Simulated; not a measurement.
# PaO2, HSE06: a self-consistent calculation at fixed positions

Program: an electronic-structure code (development build), plane waves with its own PAW datasets. The cell is strained, with displaced atoms. It was generated, and needn't be a real material.

## Input

Lengths are in Å, energies in eV and positions fractional. Keys for the starting density, mixing and convergence are left out.

```yaml
crystal:
  lattice:
    - [0.041956, 2.716674, 2.719528]
    - [2.743811, 0.03485, 2.726634]
    - [2.764072, 2.74404, 0.014589]
  atoms:
    - { symbol: Pa, position: [0.036527, 0.988873, 0.966741] }
    - { symbol: O, position: [0.318768, 0.265605, 0.180029] }
    - { symbol: O, position: [0.790131, 0.786087, 0.724736] }
kpoints:
  mp_grid: { grid: [4, 4, 3], shift: [0, 0, 0] }
magnetization:
  spin_polarized: false
scf:
  occupations: { method: fermi_dirac }
hamiltonian:
  pseudopotentials: { kind: paw }
  xc: hse06
basis:
  ecutwfc: 420
```

## Result

The hybrid ran on the mesh above. Its free energy and density were then corrected to a 6×6×6 mesh, by adding the change that a PBE run showed between the two meshes.

- Free energy: -14788.6278 eV per cell, -4929.5426 eV per atom (its zero depends on the PAW datasets)
- Valence electrons: 25
- k-points at the start of the run: 26
- Spin: not polarised

Electrons near each atom are the smooth valence density's integral over a sphere (radii in Å: Pa 1.40, O 0.95). The spheres may overlap, only waves up to 11 Å⁻¹ are summed, and the values aren't ionic charges.

| Atom | Electrons |
|---|---|
| Pa 1 | 9.76 |
| O 2 | 5.81 |
| O 3 | 5.81 |

Long-wave Fourier components of the smooth valence density, as the integral over the cell of the density times exp(-iG·r), in electrons:

| h k l | d, Å | Re | Im |
|---|---|---|---|
| 1 1 1 | 3.176 | 4.09 | 0.50 |
| 0 0 1 | 3.154 | 6.23 | 1.43 |
| 0 1 0 | 3.123 | 5.58 | 0.27 |
| 1 0 0 | 3.112 | 4.06 | -0.83 |
| 0 1 1 | 2.732 | -4.46 | -0.05 |
| 1 1 0 | 2.716 | -3.57 | 3.48 |
| 1 0 1 | 2.712 | -4.56 | 0.28 |
| 1 1 2 | 1.947 | 7.13 | 0.90 |
| 1 2 1 | 1.934 | 6.78 | -1.91 |
| 2 1 1 | 1.922 | 6.29 | -3.27 |
| 1 0 -1 | 1.919 | 5.76 | -3.96 |
| 0 1 -1 | 1.917 | 6.51 | -2.77 |
| 1 -1 0 | 1.903 | 6.82 | -1.40 |
| 1 2 2 | 1.660 | 2.01 | 0.10 |

This state isn't known to be the ground state.
